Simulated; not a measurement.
# Mg2Cu4Ir2S8, r2SCAN +U: a self-consistent calculation at fixed positions

Program: an electronic-structure code (development build), plane waves with its own PAW datasets. The cell is a known structure type with other elements put in, at an estimated volume. It was generated, and needn't be a real material.

## Input

Lengths are in Å, energies in eV and positions fractional. Keys for the starting density, mixing and convergence are left out.

```yaml
crystal:
  lattice:
    - [7.519547, 0.0, 0.0]
    - [0.0, 6.413963, 0.0]
    - [0.0, 0.0, 6.128461]
  atoms:
    - { symbol: Mg, position: [0.0, 0.6609, 0.4996] }
    - { symbol: Mg, position: [0.5, 0.3391, 0.9996] }
    - { symbol: Cu, position: [0.25186, 0.17587, 0.49469] }
    - { symbol: Cu, position: [0.24814, 0.82413, 0.99469] }
    - { symbol: Cu, position: [0.74814, 0.17587, 0.49469] }
    - { symbol: Cu, position: [0.75186, 0.82413, 0.99469] }
    - { symbol: Ir, position: [0.0, 0.32461, 0.0008] }
    - { symbol: Ir, position: [0.5, 0.67539, 0.5008] }
    - { symbol: S, position: [0.2345, 0.1606, 0.1266] }
    - { symbol: S, position: [0.2655, 0.8394, 0.6266] }
    - { symbol: S, position: [0.7655, 0.1606, 0.1266] }
    - { symbol: S, position: [0.7345, 0.8394, 0.6266] }
    - { symbol: S, position: [0.0, 0.3117, 0.6455] }
    - { symbol: S, position: [0.5, 0.6883, 0.1455] }
    - { symbol: S, position: [0.0, 0.6487, 0.1116] }
    - { symbol: S, position: [0.5, 0.3513, 0.6116] }
kpoints:
  mp_grid: { grid: [3, 3, 3], shift: [0.5, 0.5, 0.5] }
magnetization:
  spin_polarized: false
scf:
  occupations: { method: fermi_dirac }
  lower_state_search: "off"
hamiltonian:
  pseudopotentials: { kind: paw }
  xc: r2scan
  hubbard:
    projectors: all-electron-ortho-atomic
    sites: [{ species: Cu, l: d, u_eff: 1.32 }]
basis:
  ecutwfc: 500
```

## Result

- Free energy: -61528.1326 eV per cell, -3845.5083 eV per atom (its zero depends on the PAW datasets)
- Energy extrapolated to zero smearing: -61527.9910 eV per cell
- Valence electrons: 178
- k-points at the start of the run: 8
- Spin: not polarised

Electrons near each atom are the smooth valence density's integral over a sphere (radii in Å: Mg 1.40, Cu 1.40, Ir 1.40, S 1.32). The spheres may overlap, only waves up to 11 Å⁻¹ are summed, and the values aren't ionic charges.

| Atom | Electrons |
|---|---|
| Mg 1 | 9.22 |
| Mg 2 | 9.22 |
| Cu 3 | 18.82 |
| Cu 4 | 18.82 |
| Cu 5 | 18.82 |
| Cu 6 | 18.82 |
| Ir 7 | 16.54 |
| Ir 8 | 16.54 |
| S 9 | 5.65 |
| S 10 | 5.65 |
| S 11 | 5.65 |
| S 12 | 5.65 |
| S 13 | 5.68 |
| S 14 | 5.68 |
| S 15 | 5.67 |
| S 16 | 5.67 |

Eigenvalues of the Hubbard occupation matrices (for one spin):

- Cu 3 3d: 0.96 0.97 0.97 0.99 0.99
- Cu 4 3d: 0.96 0.97 0.97 0.99 0.99
- Cu 5 3d: 0.96 0.97 0.97 0.99 0.99
- Cu 6 3d: 0.96 0.97 0.97 0.99 0.99

Long-wave Fourier components of the smooth valence density, as its integral over the cell times exp(-iG·r), in electrons:

| h k l | d, Å | Re | Im |
|---|---|---|---|
| 0 1 0 | 6.414 | 9.88 | 0.00 |
| 1 1 0 | 4.880 | 0.00 | -11.8 |
| 1 -1 0 | 4.880 | 0.00 | 11.8 |
| 1 0 1 | 4.751 | 13.5 | -0.08 |
| 1 0 -1 | 4.751 | 13.5 | 0.08 |
| 0 1 1 | 4.431 | -1.66 | 22.2 |
| 0 1 -1 | 4.431 | 1.66 | 22.2 |
| 1 1 1 | 3.817 | -3.31 | 0.14 |
| 1 1 -1 | 3.817 | -3.31 | -0.14 |
| 1 -1 1 | 3.817 | -3.31 | 0.14 |
| 1 -1 -1 | 3.817 | -3.31 | -0.14 |
| 2 0 0 | 3.760 | -24.1 | 0.00 |
| 2 1 0 | 3.244 | -56.4 | 0.00 |
| 2 -1 0 | 3.244 | -56.4 | 0.00 |

This state isn't known to be the ground state.
